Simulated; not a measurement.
# Lu2As2O8, PBE with spin-orbit coupling: a self-consistent calculation at fixed positions

Program: an electronic-structure code (development build), plane waves with its own PAW datasets. The cell matches entry 9011135 of the Crystallography Open Database, at 1.024 times its volume per atom.

## Input

Lengths are in Å, energies in eV and positions fractional. Keys for the starting density, mixing and convergence are left out.

```yaml
crystal:
  lattice:
    - [-3.501802, 3.501802, 3.137965]
    - [3.501802, -3.501802, 3.137965]
    - [3.501802, 3.501802, -3.137965]
  atoms:
    - { symbol: Lu, position: [0.875, 0.125, 0.75] }
    - { symbol: Lu, position: [0.125, 0.875, 0.25] }
    - { symbol: As, position: [0.625, 0.375, 0.25] }
    - { symbol: As, position: [0.375, 0.625, 0.75] }
    - { symbol: O, position: [0.6322, 0.1989, 0.4333] }
    - { symbol: O, position: [0.1989, 0.2656, 0.5667] }
    - { symbol: O, position: [0.2656, 0.1989, 0.0667] }
    - { symbol: O, position: [0.1989, 0.6322, 0.9333] }
    - { symbol: O, position: [0.3678, 0.8011, 0.5667] }
    - { symbol: O, position: [0.8011, 0.3678, 0.0667] }
    - { symbol: O, position: [0.7344, 0.8011, 0.9333] }
    - { symbol: O, position: [0.8011, 0.7344, 0.4333] }
kpoints:
  mp_grid: { grid: [4, 4, 4], shift: [0.5, 0.5, 0.5] }
magnetization:
  noncollinear: true
  spin_orbit: true
scf:
  occupations: { method: fermi_dirac, width: 0.0285 }
hamiltonian:
  pseudopotentials: { kind: paw_fr }
  xc: pbe
basis:
  ecutwfc: 420
```

## Result

- Free energy: -43759.1607 eV per cell, -3646.5967 eV per atom (its zero depends on the PAW datasets)
- Energy extrapolated to zero smearing: -43759.1607 eV per cell
- Valence electrons: 128
- k-points at the start of the run: 11
- Spin: spinor wavefunctions, with every site's spin moment under 0.01 μB

Electrons near each atom are the smooth valence density's integral over a sphere (radii in Å: Lu 1.40, As 1.40, O 0.95). The spheres may overlap, only waves up to 11 Å⁻¹ are summed, and the values aren't ionic charges.

| Atom | Electrons |
|---|---|
| Lu 1 | 22.90 |
| Lu 2 | 22.90 |
| As 3 | 16.75 |
| As 4 | 16.75 |
| O 5 | 5.82 |
| O 6 | 5.82 |
| O 7 | 5.82 |
| O 8 | 5.82 |
| O 9 | 5.82 |
| O 10 | 5.82 |
| O 11 | 5.82 |
| O 12 | 5.82 |

Long-wave Fourier components of the smooth valence density, as its integral over the cell times exp(-iG·r), in electrons:

| h k l | d, Å | Re | Im |
|---|---|---|---|
| 0 1 0 | 4.674 | 10.7 | 0.00 |
| 0 1 -1 | 4.674 | -10.7 | 0.00 |
| 1 0 0 | 4.674 | 10.7 | 0.00 |
| 1 0 -1 | 4.674 | 10.7 | 0.00 |
| 1 -1 1 | 3.502 | -64.8 | 0.00 |
| 1 -1 -1 | 3.502 | 64.8 | 0.00 |
| 0 1 1 | 2.803 | -0.16 | 0.00 |
| 0 1 -2 | 2.803 | 0.16 | 0.00 |
| 1 0 1 | 2.803 | 0.16 | 0.00 |
| 1 0 -2 | 2.803 | 0.16 | 0.00 |
| 1 -2 0 | 2.803 | 0.16 | 0.00 |
| 1 -2 1 | 2.803 | 0.16 | 0.00 |
| 2 -1 0 | 2.803 | 0.16 | 0.00 |
| 2 -1 -1 | 2.803 | -0.16 | 0.00 |

This state isn't known to be the ground state.
